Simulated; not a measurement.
# O6Ba2Sb2, a composed functional: a self-consistent calculation at fixed positions

Program: an electronic-structure code (development build), plane waves with its own PAW datasets. The cell is a known structure type with other elements put in, then strained and with its atoms displaced. It was generated, and needn't be a real material.

## Input

Lengths are in Å, energies in eV and positions fractional. Keys for the starting density, mixing and convergence are left out.

```yaml
crystal:
  lattice:
    - [4.595471, 0.013773, -0.019059]
    - [0.017668, 5.829653, -0.019539]
    - [-2.017538, -0.028369, 6.831294]
  atoms:
    - { symbol: O, position: [0.178806, 0.020022, 0.323414] }
    - { symbol: O, position: [0.806859, 0.507314, 0.688175] }
    - { symbol: O, position: [0.788892, 0.981818, 0.683437] }
    - { symbol: O, position: [0.171639, 0.480171, 0.335219] }
    - { symbol: O, position: [0.657985, 0.239935, 0.10159] }
    - { symbol: O, position: [0.378727, 0.74342, 0.891392] }
    - { symbol: Ba, position: [0.306511, 0.235181, 0.699121] }
    - { symbol: Ba, position: [0.658312, 0.769074, 0.298117] }
    - { symbol: Sb, position: [0.088311, 0.251018, 0.147937] }
    - { symbol: Sb, position: [0.927045, 0.771823, 0.847836] }
kpoints:
  mp_grid: { grid: [4, 3, 3], shift: [0.0, 0.0, 0.0] }
magnetization:
  spin_polarized: false
scf:
  occupations: { method: fermi_dirac }
  lower_state_search: "off"
hamiltonian:
  pseudopotentials: { kind: paw }
  xc: { exchange: { rpbe: 0.56, pbe: 0.44 }, correlation: lda }
basis:
  ecutwfc: 420
```

## Result

- Free energy: -28592.9320 eV per cell, -2859.2932 eV per atom (its zero depends on the PAW datasets)
- Energy extrapolated to zero smearing: -28592.8742 eV per cell
- Valence electrons: 86
- k-points at the start of the run: 19
- Spin: not polarised

Electrons near each atom are the smooth valence density's integral over a sphere (radii in Å: O 0.95, Ba 1.40, Sb 1.40). The spheres may overlap, only waves up to 11 Å⁻¹ are summed, and the values aren't ionic charges.

| Atom | Electrons |
|---|---|
| O 1 | 5.81 |
| O 2 | 5.70 |
| O 3 | 5.92 |
| O 4 | 5.75 |
| O 5 | 5.68 |
| O 6 | 5.61 |
| Ba 7 | 7.38 |
| Ba 8 | 7.37 |
| Sb 9 | 14.07 |
| Sb 10 | 14.16 |

Long-wave Fourier components of the smooth valence density, as its integral over the cell times exp(-iG·r), in electrons:

| h k l | d, Å | Re | Im |
|---|---|---|---|
| 0 0 1 | 6.823 | 9.62 | 0.82 |
| 0 1 0 | 5.830 | 3.18 | -0.70 |
| 0 1 -1 | 4.447 | 16.3 | -0.58 |
| 0 1 1 | 4.418 | -14.7 | 0.41 |
| 1 0 0 | 4.402 | 15.5 | -0.10 |
| 1 0 -1 | 4.305 | 15.9 | 1.31 |
| 1 1 0 | 3.519 | -11.7 | -0.60 |
| 1 -1 0 | 3.506 | 11.5 | 2.86 |
| 1 1 -1 | 3.476 | 18.9 | -0.97 |
| 1 -1 -1 | 3.450 | -16.6 | -0.35 |
| 0 0 2 | 3.411 | -22.5 | 0.99 |
| 1 0 1 | 3.293 | -9.31 | 0.17 |
| 1 0 -2 | 3.174 | -16.0 | -1.58 |
| 0 1 -2 | 2.953 | 26.2 | -0.96 |

This state isn't known to be the ground state.
